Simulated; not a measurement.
# Ni8K4Te20, PBE: a self-consistent calculation at fixed positions

Program: an electronic-structure code (development build), plane waves with its own PAW datasets. The cell is a slab in vacuum. It was generated, and needn't be a real material.

## Input

Lengths are in Å, energies in eV and positions fractional. Keys for the starting density, mixing and convergence are left out.

```yaml
crystal:
  lattice:
    - [7.982655, 0.0, 0.0]
    - [3.965106, 7.931884, 0.0]
    - [0.0, 0.0, 25.97983]
  atoms:
    - { symbol: Ni, position: [0.468112, 0.35567, 0.195005] }
    - { symbol: Ni, position: [0.196092, 0.841606, 0.467328] }
    - { symbol: Ni, position: [0.778766, 0.105877, 0.063907] }
    - { symbol: Ni, position: [0.535246, 0.582625, 0.339143] }
    - { symbol: Ni, position: [0.254516, 0.196022, 0.11719] }
    - { symbol: Ni, position: [0.986928, 0.693174, 0.385927] }
    - { symbol: Ni, position: [0.910157, 0.444903, 0.245906] }
    - { symbol: Ni, position: [0.64165, 0.935519, 0.514051] }
    - { symbol: K, position: [0.039301, 0.910316, 0.220533] }
    - { symbol: K, position: [0.787524, 0.374787, 0.500214] }
    - { symbol: K, position: [0.668012, 0.660072, 0.094767] }
    - { symbol: K, position: [0.394307, 0.146889, 0.360336] }
    - { symbol: Te, position: [0.199583, 0.937625, 0.096518] }
    - { symbol: Te, position: [0.96027, 0.380356, 0.36772] }
    - { symbol: Te, position: [0.240201, 0.161114, 0.22795] }
    - { symbol: Te, position: [0.003995, 0.623101, 0.502868] }
    - { symbol: Te, position: [0.972542, 0.765673, 0.024649] }
    - { symbol: Te, position: [0.712091, 0.232275, 0.296241] }
    - { symbol: Te, position: [0.632739, 0.99612, 0.149611] }
    - { symbol: Te, position: [0.370897, 0.497465, 0.426394] }
    - { symbol: Te, position: [0.441439, 0.418737, 0.082529] }
    - { symbol: Te, position: [0.175313, 0.901994, 0.349743] }
    - { symbol: Te, position: [0.513694, 0.647321, 0.214502] }
    - { symbol: Te, position: [0.24212, 0.143807, 0.485578] }
    - { symbol: Te, position: [0.06765, 0.562278, 0.157855] }
    - { symbol: Te, position: [0.777507, 0.035843, 0.431957] }
    - { symbol: Te, position: [0.99165, 0.310315, 0.026677] }
    - { symbol: Te, position: [0.73462, 0.793373, 0.297047] }
    - { symbol: Te, position: [0.837954, 0.290533, 0.15877] }
    - { symbol: Te, position: [0.600064, 0.764885, 0.424864] }
    - { symbol: Te, position: [0.483017, 0.040122, 0.019602] }
    - { symbol: Te, position: [0.227242, 0.535522, 0.300334] }
kpoints:
  mp_grid: { grid: [3, 3, 1], shift: [0.0, 0.5, 0.0] }
magnetization:
  spin_polarized: false
scf:
  occupations: { method: methfessel_paxton, width: 0.0535 }
  lower_state_search: "off"
hamiltonian:
  pseudopotentials: { kind: paw }
  xc: pbe
basis:
  ecutwfc: 420
```

## Result

- Free energy: -192460.2338 eV per cell, -6014.3823 eV per atom (its zero depends on the PAW datasets)
- Energy extrapolated to zero smearing: -192460.2316 eV per cell
- Valence electrons: 500
- k-points at the start of the run: 5
- Spin: not polarised

Electrons near each atom are the smooth valence density's integral over a sphere (radii in Å: Ni 1.38, K 1.40, Te 1.40). The spheres may overlap, only waves up to 11 Å⁻¹ are summed, and the values aren't ionic charges.

| Atom | Electrons |
|---|---|
| Ni 1 | 17.09 |
| Ni 2 | 16.99 |
| Ni 3 | 17.09 |
| Ni 4 | 17.12 |
| Ni 5 | 17.22 |
| Ni 6 | 17.16 |
| Ni 7 | 17.13 |
| Ni 8 | 17.07 |
| K 9 | 7.88 |
| K 10 | 7.83 |
| K 11 | 7.90 |
| K 12 | 7.90 |
| Te 13 | 13.95 |
| Te 14 | 13.93 |
| Te 15 | 13.96 |
| Te 16 | 13.94 |
| Te 17 | 13.89 |
| Te 18 | 13.93 |
| Te 19 | 13.95 |
| Te 20 | 13.93 |
| Te 21 | 13.91 |
| Te 22 | 13.92 |
| Te 23 | 13.94 |
| Te 24 | 13.96 |
| Te 25 | 13.93 |
| Te 26 | 13.96 |
| Te 27 | 13.89 |
| Te 28 | 13.92 |
| Te 29 | 13.89 |
| Te 30 | 13.87 |
| Te 31 | 13.85 |
| Te 32 | 13.87 |

Long-wave Fourier components of the smooth valence density, as its integral over the cell times exp(-iG·r), in electrons:

| h k l | d, Å | Re | Im |
|---|---|---|---|
| 0 0 1 | 25.980 | -30.0 | -290 |
| 0 0 2 | 12.990 | 39.5 | -7.77 |
| 0 0 3 | 8.660 | -31.0 | -95.8 |
| 0 1 0 | 7.932 | -2.00 | -3.48 |
| 0 1 1 | 7.586 | -0.80 | -31.6 |
| 0 1 -1 | 7.586 | 25.1 | -94.4 |
| 1 0 0 | 7.140 | 11.7 | 4.20 |
| 1 1 0 | 7.121 | -24.1 | 16.3 |
| 1 0 1 | 6.885 | -3.87 | 2.82 |
| 1 0 -1 | 6.885 | -2.86 | -0.28 |
| 1 1 1 | 6.868 | 1.24 | -2.05 |
| 1 1 -1 | 6.868 | 3.01 | 3.03 |
| 0 1 2 | 6.770 | 3.95 | -1.00 |
| 0 1 -2 | 6.770 | 123 | 43.7 |

This state isn't known to be the ground state.
